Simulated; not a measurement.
# SeK2, PBE with spin-orbit coupling: a self-consistent calculation at fixed positions

Program: an electronic-structure code (development build), plane waves with its own PAW datasets. The cell is a known structure type with other elements put in, at an estimated volume. It was generated, and needn't be a real material.

## Input

Lengths are in Å, energies in eV and positions fractional. Keys for the starting density, mixing and convergence are left out.

```yaml
crystal:
  lattice:
    - [0.0, 3.83982, 3.83982]
    - [3.83982, 0.0, 3.83982]
    - [3.83982, 3.83982, 0.0]
  atoms:
    - { symbol: Se, position: [0.0, 0.0, 0.0] }
    - { symbol: K, position: [0.25, 0.25, 0.25] }
    - { symbol: K, position: [0.75, 0.75, 0.75] }
kpoints:
  mp_grid: { grid: [4, 4, 4], shift: [0.0, 0.0, 0.0] }
magnetization:
  noncollinear: true
  spin_orbit: true
scf:
  occupations: { method: gaussian, width: 0.0238 }
hamiltonian:
  pseudopotentials: { kind: paw_fr }
  xc: pbe
basis:
  ecutwfc: 420
```

## Result

- Free energy: -8548.1830 eV per cell, -2849.3943 eV per atom (its zero depends on the PAW datasets)
- Energy extrapolated to zero smearing: -8548.1830 eV per cell
- Valence electrons: 34
- k-points at the start of the run: 8
- Spin: spinor wavefunctions, with every site's spin moment under 0.01 μB

Electrons near each atom are the smooth valence density's integral over a sphere (radii in Å: Se 1.40, K 1.40). The spheres may overlap, only waves up to 11 Å⁻¹ are summed, and the values aren't ionic charges.

| Atom | Electrons |
|---|---|
| Se 1 | 15.04 |
| K 2 | 7.82 |
| K 3 | 7.82 |

Long-wave Fourier components of the smooth valence density, as its integral over the cell times exp(-iG·r), in electrons:

| h k l | d, Å | Re | Im |
|---|---|---|---|
| 1 1 1 | 4.434 | 13.5 | 0.00 |
| 0 0 1 | 4.434 | 13.5 | 0.00 |
| 0 1 0 | 4.434 | 13.5 | 0.00 |
| 1 0 0 | 4.434 | 13.5 | 0.00 |
| 0 1 1 | 3.840 | 0.47 | 0.00 |
| 1 0 1 | 3.840 | 0.47 | 0.00 |
| 1 1 0 | 3.840 | 0.47 | 0.00 |
| 1 2 1 | 2.715 | 19.3 | 0.00 |
| 2 1 1 | 2.715 | 19.3 | 0.00 |
| 1 1 2 | 2.715 | 19.3 | 0.00 |
| 1 -1 0 | 2.715 | 19.3 | 0.00 |
| 0 1 -1 | 2.715 | 19.3 | 0.00 |
| 1 0 -1 | 2.715 | 19.3 | 0.00 |
| 0 2 1 | 2.316 | 8.81 | 0.00 |

This state isn't known to be the ground state.
